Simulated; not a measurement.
# Er2F6V, a composed functional +U: a self-consistent calculation at fixed positions

Program: an electronic-structure code (development build), plane waves with its own PAW datasets. The cell is a crystal's, with a point defect. It was generated, and needn't be a real material.

## Input

Lengths are in Å, energies in eV and positions fractional. Keys for the starting density, mixing and convergence are left out.

```yaml
crystal:
  lattice:
    - [0.041309, 3.907245, 3.841883]
    - [3.896359, -0.009072, 3.892264]
    - [3.84699, 3.908257, 0.040297]
  atoms:
    - { symbol: Er, position: [0.265619, 0.231662, 0.25461] }
    - { symbol: Er, position: [0.743287, 0.745568, 0.735187] }
    - { symbol: F, position: [0.004133, 0.992991, 0.00554] }
    - { symbol: F, position: [0.791592, 0.215466, 0.219051] }
    - { symbol: F, position: [0.197586, 0.788626, 0.213682] }
    - { symbol: F, position: [0.201353, 0.776496, 0.809637] }
    - { symbol: V, position: [0.801933, 0.200414, 0.791925] }
    - { symbol: F, position: [0.220532, 0.185847, 0.803581] }
    - { symbol: F, position: [0.768423, 0.792847, 0.239234] }
kpoints:
  mp_grid: { grid: [4, 4, 4], shift: [0.0, 0.0, 0.5] }
magnetization:
  spin_polarized: false
scf:
  occupations: { method: fermi_dirac }
hamiltonian:
  pseudopotentials: { kind: paw }
  xc: { exchange: rpbe, correlation: lyp }
  hubbard:
    projectors: all-electron-ortho-atomic
    sites:
      - { species: Er, l: f, u_eff: 2.41 }
      - { species: V, l: d, u_eff: 3.83 }
basis:
  ecutwfc: 420
```

## Result

- Free energy: -31943.6473 eV per cell, -3549.2941 eV per atom (its zero depends on the PAW datasets)
- Energy extrapolated to zero smearing: -31943.5896 eV per cell
- Valence electrons: 99
- k-points at the start of the run: 32
- Spin: not polarised

Electrons near each atom are the smooth valence density's integral over a sphere (radii in Å: Er 1.40, F 0.96, V 1.40). The spheres may overlap, only waves up to 11 Å⁻¹ are summed, and the values aren't ionic charges.

| Atom | Electrons |
|---|---|
| Er 1 | 20.03 |
| Er 2 | 20.00 |
| F 3 | 7.23 |
| F 4 | 6.76 |
| F 5 | 6.81 |
| F 6 | 6.80 |
| V 7 | 13.27 |
| F 8 | 6.80 |
| F 9 | 6.77 |

Eigenvalues of the Hubbard occupation matrices (for one spin):

- Er 1 4f: 0.01 0.96 0.98 0.99 0.99 1.00 1.00
- Er 2 4f: 0.01 0.95 0.97 0.99 0.99 1.00 1.00
- V 7 3d: 0.07 0.22 0.24 0.37 0.90

Long-wave Fourier components of the smooth valence density, as its integral over the cell times exp(-iG·r), in electrons:

| h k l | d, Å | Re | Im |
|---|---|---|---|
| 0 1 0 | 4.511 | 18.9 | -2.97 |
| 1 1 1 | 4.497 | 19.9 | 3.83 |
| 0 0 1 | 4.434 | 14.0 | 2.80 |
| 1 0 0 | 4.432 | 14.3 | 3.85 |
| 1 0 1 | 3.912 | -16.4 | -0.24 |
| 0 1 1 | 3.850 | -10.2 | -3.17 |
| 1 1 0 | 3.846 | -10.2 | -1.45 |
| 1 2 1 | 2.754 | 27.2 | 4.72 |
| 1 -1 0 | 2.747 | 22.6 | -1.37 |
| 0 1 -1 | 2.746 | 22.7 | -1.16 |
| 1 1 2 | 2.741 | 22.0 | 3.66 |
| 2 1 1 | 2.739 | 22.5 | 2.36 |
| 1 0 -1 | 2.690 | 26.7 | -4.12 |
| 1 -1 1 | 2.360 | -3.40 | -1.98 |

This state isn't known to be the ground state.
